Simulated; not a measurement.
# Cs4Ge2S8, a composed functional: a self-consistent calculation at fixed positions

Program: an electronic-structure code (development build), plane waves with its own PAW datasets. The cell is a known structure type with other elements put in, at an estimated volume, with no exact symmetry. It was generated, and needn't be a real material.

## Input

Lengths are in Å, energies in eV and positions fractional. Keys for the starting density, mixing and convergence are left out.

```yaml
crystal:
  lattice:
    - [-0.01934687, 7.10910024, 0.09170525]
    - [7.51824596, -3.57388749, 0.04421028]
    - [-2.2475642, 3.45683344, -7.83393299]
  atoms:
    - { symbol: Cs, position: [0.162926, 0.042041, 0.710418] }
    - { symbol: Cs, position: [0.843233, 0.959705, 0.277635] }
    - { symbol: Cs, position: [0.415382, 0.67608, 0.841317] }
    - { symbol: Cs, position: [0.596152, 0.334099, 0.159227] }
    - { symbol: Ge, position: [0.169642, 0.621083, 0.313001] }
    - { symbol: Ge, position: [0.831966, 0.361656, 0.693145] }
    - { symbol: S, position: [0.312544, 0.89689, 0.267337] }
    - { symbol: S, position: [0.701108, 0.092583, 0.722656] }
    - { symbol: S, position: [0.127935, 0.352516, 0.11916] }
    - { symbol: S, position: [0.874594, 0.642763, 0.889709] }
    - { symbol: S, position: [0.29607, 0.63451, 0.467487] }
    - { symbol: S, position: [0.157675, 0.371327, 0.53437] }
    - { symbol: S, position: [0.670264, 0.367074, 0.536981] }
    - { symbol: S, position: [0.815986, 0.623201, 0.463761] }
kpoints:
  mp_grid: { grid: [3, 3, 3], shift: [0.5, 0.0, 0.5] }
magnetization:
  spin_polarized: false
scf:
  occupations: { method: methfessel_paxton, width: 0.0152 }
  lower_state_search: "off"
hamiltonian:
  pseudopotentials: { kind: paw }
  xc: { exchange: rpbe, correlation: pbe }
basis:
  ecutwfc: 420
```

## Result

- Free energy: -38575.4521 eV per cell, -2755.3894 eV per atom (its zero depends on the PAW datasets)
- Energy extrapolated to zero smearing: -38575.4521 eV per cell
- Valence electrons: 112
- k-points at the start of the run: 14
- Spin: not polarised

Electrons near each atom are the smooth valence density's integral over a sphere (radii in Å: Cs 1.40, Ge 1.40, S 1.32). The spheres may overlap, only waves up to 11 Å⁻¹ are summed, and the values aren't ionic charges.

| Atom | Electrons |
|---|---|
| Cs 1 | 6.71 |
| Cs 2 | 6.72 |
| Cs 3 | 6.72 |
| Cs 4 | 6.73 |
| Ge 5 | 13.95 |
| Ge 6 | 13.65 |
| S 7 | 5.33 |
| S 8 | 5.42 |
| S 9 | 5.38 |
| S 10 | 5.32 |
| S 11 | 5.83 |
| S 12 | 5.41 |
| S 13 | 5.49 |
| S 14 | 5.37 |

Long-wave Fourier components of the smooth valence density, as its integral over the cell times exp(-iG·r), in electrons:

| h k l | d, Å | Re | Im |
|---|---|---|---|
| 0 0 1 | 7.850 | -18.7 | -0.16 |
| 0 1 0 | 7.198 | -22.8 | -0.69 |
| 0 1 -1 | 6.269 | -6.49 | -0.55 |
| 1 0 0 | 6.210 | 12.7 | 0.32 |
| 1 -1 1 | 6.156 | 13.9 | -0.80 |
| 1 -1 0 | 5.727 | -23.3 | 1.55 |
| 1 0 1 | 5.598 | -24.2 | 0.73 |
| 0 1 1 | 4.682 | 20.1 | 1.54 |
| 1 0 -1 | 4.368 | 11.2 | 0.77 |
| 1 -1 2 | 4.274 | 8.92 | -2.62 |
| 1 -2 1 | 4.101 | 8.11 | -0.24 |
| 1 1 0 | 4.083 | 12.0 | -0.40 |
| 0 1 -2 | 3.952 | 19.7 | 2.79 |
| 0 0 2 | 3.925 | -21.1 | -0.61 |

This state isn't known to be the ground state.
